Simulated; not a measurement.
# Cs2Sb2O4, PBE: a self-consistent calculation at fixed positions

Program: an electronic-structure code (development build), plane waves with its own PAW datasets. The cell is strained, with displaced atoms. It was generated, and needn't be a real material.

## Input

Lengths are in Å, energies in eV and positions fractional. Keys for the starting density, mixing and convergence are left out.

```yaml
crystal:
  lattice:
    - [3.996061, 4.633338, 0.011124]
    - [4.047939, -4.67635, -0.024801]
    - [2.933518, -0.033046, -4.585765]
  atoms:
    - { symbol: Cs, position: [0.644858, 0.35062, 0.753381] }
    - { symbol: Cs, position: [0.348348, 0.64665, 0.246487] }
    - { symbol: Sb, position: [0.081237, 0.916556, 0.752942] }
    - { symbol: Sb, position: [0.922499, 0.081169, 0.247189] }
    - { symbol: O, position: [0.785635, 0.87326, 0.701252] }
    - { symbol: O, position: [0.118779, 0.211477, 0.797671] }
    - { symbol: O, position: [0.213772, 0.130371, 0.291665] }
    - { symbol: O, position: [0.873082, 0.784868, 0.201142] }
kpoints:
  mp_grid: { grid: [4, 4, 4], shift: [0.5, 0.5, 0.5] }
magnetization:
  spin_polarized: false
scf:
  occupations: { method: fermi_dirac }
  lower_state_search: "off"
hamiltonian:
  pseudopotentials: { kind: paw }
  xc: pbe
basis:
  ecutwfc: 420
```

## Result

- Free energy: -26581.3589 eV per cell, -3322.6699 eV per atom (its zero depends on the PAW datasets)
- Energy extrapolated to zero smearing: -26581.3589 eV per cell
- Valence electrons: 72
- k-points at the start of the run: 32
- Spin: not polarised

Electrons near each atom are the smooth valence density's integral over a sphere (radii in Å: Cs 1.40, Sb 1.40, O 0.95). The spheres may overlap, only waves up to 11 Å⁻¹ are summed, and the values aren't ionic charges.

| Atom | Electrons |
|---|---|
| Cs 1 | 6.72 |
| Cs 2 | 6.72 |
| Sb 3 | 13.70 |
| Sb 4 | 13.78 |
| O 5 | 5.76 |
| O 6 | 5.77 |
| O 7 | 5.78 |
| O 8 | 5.76 |

Long-wave Fourier components of the smooth valence density, as the integral over the cell of the density times exp(-iG·r), in electrons:

| h k l | d, Å | Re | Im |
|---|---|---|---|
| 0 1 0 | 5.488 | 24.2 | 0.02 |
| 1 0 0 | 5.461 | 24.7 | -0.18 |
| 0 1 1 | 4.680 | -1.27 | 0.06 |
| 1 -1 0 | 4.654 | 27.3 | 0.00 |
| 1 0 1 | 4.628 | 1.27 | -0.32 |
| 0 0 1 | 4.581 | 0.84 | -0.07 |
| 1 1 1 | 3.914 | 0.38 | 0.20 |
| 1 1 0 | 3.384 | 16.4 | -0.01 |
| 1 -1 -1 | 3.277 | -13.0 | 0.26 |
| 1 -1 1 | 3.252 | 13.3 | -0.50 |
| 0 2 1 | 3.014 | -28.3 | -0.27 |
| 2 0 1 | 2.978 | 27.8 | 0.33 |
| 1 0 -1 | 2.940 | 0.02 | -0.05 |
| 0 1 -1 | 2.935 | 1.21 | -0.18 |

This state isn't known to be the ground state.
